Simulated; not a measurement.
# Na16O16Hg8, revPBE: a self-consistent calculation at fixed positions

Program: an electronic-structure code (development build), plane waves with its own PAW datasets. The cell is a slab in vacuum. It was generated, and needn't be a real material.

## Input

Lengths are in Å, energies in eV and positions fractional. Keys for the starting density, mixing and convergence are left out.

```yaml
crystal:
  lattice:
    - [3.279671, 0.0, 0.0]
    - [1.670813, 6.714716, 0.0]
    - [0.0, 0.0, 37.633552]
  atoms:
    - { symbol: Na, position: [0.765701, 0.557029, 0.074146] }
    - { symbol: Na, position: [0.829493, 0.445523, 0.156057] }
    - { symbol: Na, position: [0.92541, 0.282376, 0.243363] }
    - { symbol: Na, position: [0.00312, 0.183012, 0.33436] }
    - { symbol: Na, position: [0.088413, 0.043532, 0.423227] }
    - { symbol: Na, position: [0.122389, 0.920559, 0.512451] }
    - { symbol: Na, position: [0.220926, 0.809095, 0.597987] }
    - { symbol: Na, position: [0.293152, 0.647148, 0.681324] }
    - { symbol: Na, position: [0.305503, 0.34075, 0.018039] }
    - { symbol: Na, position: [0.461777, 0.209132, 0.104231] }
    - { symbol: Na, position: [0.510321, 0.064531, 0.18587] }
    - { symbol: Na, position: [0.603091, 0.932371, 0.275551] }
    - { symbol: Na, position: [0.663991, 0.811378, 0.359891] }
    - { symbol: Na, position: [0.74959, 0.65509, 0.447045] }
    - { symbol: Na, position: [0.801409, 0.556584, 0.539114] }
    - { symbol: Na, position: [0.825165, 0.46031, 0.625237] }
    - { symbol: O, position: [0.919336, 0.20543, 0.057872] }
    - { symbol: O, position: [0.998276, 0.084238, 0.148349] }
    - { symbol: O, position: [0.057263, 0.958206, 0.223135] }
    - { symbol: O, position: [0.110231, 0.836565, 0.319269] }
    - { symbol: O, position: [0.160957, 0.709977, 0.407731] }
    - { symbol: O, position: [0.297736, 0.578495, 0.497572] }
    - { symbol: O, position: [0.376096, 0.42817, 0.579386] }
    - { symbol: O, position: [0.48314, 0.297804, 0.665706] }
    - { symbol: O, position: [0.148502, 0.679926, 0.032539] }
    - { symbol: O, position: [0.279693, 0.54916, 0.119421] }
    - { symbol: O, position: [0.400829, 0.384972, 0.203302] }
    - { symbol: O, position: [0.459667, 0.271631, 0.295118] }
    - { symbol: O, position: [0.519287, 0.125701, 0.37996] }
    - { symbol: O, position: [0.537343, 0.038333, 0.46539] }
    - { symbol: O, position: [0.621723, 0.899951, 0.555776] }
    - { symbol: O, position: [0.721009, 0.773753, 0.637303] }
    - { symbol: Hg, position: [0.056696, 0.938332, 0.045219] }
    - { symbol: Hg, position: [0.107945, 0.81057, 0.128604] }
    - { symbol: Hg, position: [0.211233, 0.668775, 0.210851] }
    - { symbol: Hg, position: [0.279683, 0.578353, 0.30634] }
    - { symbol: Hg, position: [0.338527, 0.412611, 0.387663] }
    - { symbol: Hg, position: [0.435236, 0.286041, 0.474087] }
    - { symbol: Hg, position: [0.550207, 0.162756, 0.564363] }
    - { symbol: Hg, position: [0.573843, 0.027552, 0.652039] }
kpoints:
  mp_grid: { grid: [6, 3, 1], shift: [0.0, 0.5, 0.0] }
magnetization:
  spin_polarized: false
scf:
  occupations: { method: fermi_dirac }
  lower_state_search: "off"
hamiltonian:
  pseudopotentials: { kind: paw }
  xc: revpbe
basis:
  ecutwfc: 420
```

## Result

- Free energy: -143496.6551 eV per cell, -3587.4164 eV per atom (its zero depends on the PAW datasets)
- Energy extrapolated to zero smearing: -143496.6383 eV per cell
- Valence electrons: 400
- k-points at the start of the run: 10
- Spin: not polarised

Electrons near each atom are the smooth valence density's integral over a sphere (radii in Å: Na 1.40, O 0.95, Hg 1.40). The spheres may overlap, only waves up to 11 Å⁻¹ are summed, and the values aren't ionic charges.

| Atom | Electrons |
|---|---|
| Na 1 | 8.47 |
| Na 2 | 8.53 |
| Na 3 | 8.42 |
| Na 4 | 8.52 |
| Na 5 | 8.55 |
| Na 6 | 8.44 |
| Na 7 | 8.58 |
| Na 8 | 8.25 |
| Na 9 | 8.30 |
| Na 10 | 8.43 |
| Na 11 | 8.72 |
| Na 12 | 8.37 |
| Na 13 | 8.55 |
| Na 14 | 8.49 |
| Na 15 | 8.51 |
| Na 16 | 8.50 |
| O 17 | 5.74 |
| O 18 | 5.66 |
| O 19 | 5.63 |
| O 20 | 5.79 |
| O 21 | 5.57 |
| O 22 | 5.57 |
| O 23 | 5.71 |
| O 24 | 5.64 |
| O 25 | 5.74 |
| O 26 | 5.83 |
| O 27 | 5.67 |
| O 28 | 5.58 |
| O 29 | 5.65 |
| O 30 | 5.91 |
| O 31 | 5.80 |
| O 32 | 5.83 |
| Hg 33 | 19.38 |
| Hg 34 | 19.24 |
| Hg 35 | 18.95 |
| Hg 36 | 19.09 |
| Hg 37 | 18.81 |
| Hg 38 | 19.37 |
| Hg 39 | 19.38 |
| Hg 40 | 19.35 |

Long-wave Fourier components of the smooth valence density, as its integral over the cell times exp(-iG·r), in electrons:

| h k l | d, Å | Re | Im |
|---|---|---|---|
| 0 0 1 | 37.634 | -85.2 | -123 |
| 0 0 2 | 18.817 | 28.8 | -86.0 |
| 0 0 3 | 12.544 | 14.8 | -8.72 |
| 0 0 4 | 9.408 | -34.4 | -18.4 |
| 0 0 5 | 7.527 | 5.33 | -32.3 |
| 0 1 0 | 6.715 | 5.18 | 2.55 |
| 0 1 1 | 6.610 | 10.9 | 30.9 |
| 0 1 -1 | 6.610 | -5.44 | 5.02 |
| 0 1 2 | 6.324 | 22.7 | -38.3 |
| 0 1 -2 | 6.324 | -3.47 | 2.35 |
| 0 0 6 | 6.272 | 20.7 | -11.9 |
| 0 1 3 | 5.920 | 0.77 | 6.91 |
| 0 1 -3 | 5.920 | 3.94 | 1.59 |
| 0 1 4 | 5.465 | -0.80 | -13.3 |

This state isn't known to be the ground state.
